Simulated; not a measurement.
# Cr4Si2O8, r2SCAN: a self-consistent calculation at fixed positions

Program: an electronic-structure code (development build), plane waves with its own PAW datasets. The cell is strained, with displaced atoms. It was generated, and needn't be a real material.

## Input

Lengths are in Å, energies in eV and positions fractional. Keys for the starting density, mixing and convergence are left out.

```yaml
crystal:
  lattice:
    - [-2.949612, -0.081024, 4.880024]
    - [2.938425, -0.078186, 4.87337]
    - [2.946798, 5.765848, -0.096058]
  atoms:
    - { symbol: Cr, position: [0.482285, 0.487537, 0.246654] }
    - { symbol: Cr, position: [0.78648, 0.747387, 0.239054] }
    - { symbol: Cr, position: [0.507933, 0.502294, 0.755928] }
    - { symbol: Cr, position: [0.216933, 0.232532, 0.756263] }
    - { symbol: Si, position: [0.102489, 0.159004, 0.234373] }
    - { symbol: Si, position: [0.880223, 0.881413, 0.752906] }
    - { symbol: O, position: [0.326249, 0.155007, 0.092785] }
    - { symbol: O, position: [0.123373, 0.362163, 0.390903] }
    - { symbol: O, position: [0.247211, 0.807681, 0.396707] }
    - { symbol: O, position: [0.794138, 0.240427, 0.108755] }
    - { symbol: O, position: [0.675213, 0.854199, 0.903811] }
    - { symbol: O, position: [0.837922, 0.686202, 0.597708] }
    - { symbol: O, position: [0.739611, 0.209774, 0.604968] }
    - { symbol: O, position: [0.235108, 0.752489, 0.915285] }
kpoints:
  mp_grid: { grid: [4, 4, 3], shift: [0.0, 0.0, 0.0] }
magnetization:
  spin_polarized: false
scf:
  occupations: { method: fermi_dirac }
  lower_state_search: "off"
hamiltonian:
  pseudopotentials: { kind: paw }
  xc: r2scan
total_charge: -1
basis:
  ecutwfc: 500
```

## Result

- Free energy: -19345.8282 eV per cell, -1381.8449 eV per atom (its zero depends on the PAW datasets)
- Energy extrapolated to zero smearing: -19345.5059 eV per cell
- Valence electrons: 113
- k-points at the start of the run: 26
- Spin: not polarised

Electrons near each atom are the smooth valence density's integral over a sphere (radii in Å: Cr 1.40, Si 1.40, O 0.95). The spheres may overlap, only waves up to 11 Å⁻¹ are summed, and the values aren't ionic charges.

| Atom | Electrons |
|---|---|
| Cr 1 | 13.20 |
| Cr 2 | 13.49 |
| Cr 3 | 13.11 |
| Cr 4 | 13.22 |
| Si 5 | 6.74 |
| Si 6 | 6.44 |
| O 7 | 5.78 |
| O 8 | 5.84 |
| O 9 | 5.78 |
| O 10 | 5.94 |
| O 11 | 5.80 |
| O 12 | 5.78 |
| O 13 | 5.89 |
| O 14 | 5.82 |

Long-wave Fourier components of the smooth valence density, as its integral over the cell times exp(-iG·r), in electrons:

| h k l | d, Å | Re | Im |
|---|---|---|---|
| 0 0 1 | 5.762 | 2.96 | -0.84 |
| 1 1 0 | 4.875 | 0.10 | 0.06 |
| 1 0 -1 | 4.652 | -14.8 | 1.01 |
| 0 1 0 | 4.641 | -14.9 | -0.46 |
| 1 0 0 | 4.592 | -11.4 | 0.05 |
| 0 1 1 | 4.587 | 15.4 | 2.11 |
| 1 1 -1 | 3.783 | -0.52 | -0.83 |
| 1 1 1 | 3.664 | 0.19 | -0.17 |
| 1 0 -2 | 3.083 | -4.46 | -0.16 |
| 0 1 -1 | 3.078 | -2.33 | -2.24 |
| 0 1 2 | 3.031 | 4.13 | 1.62 |
| 1 0 1 | 3.031 | 0.00 | -2.84 |
| 1 -1 -1 | 2.944 | 4.44 | -0.91 |
| 0 0 2 | 2.881 | -27.2 | -0.67 |

This state isn't known to be the ground state.
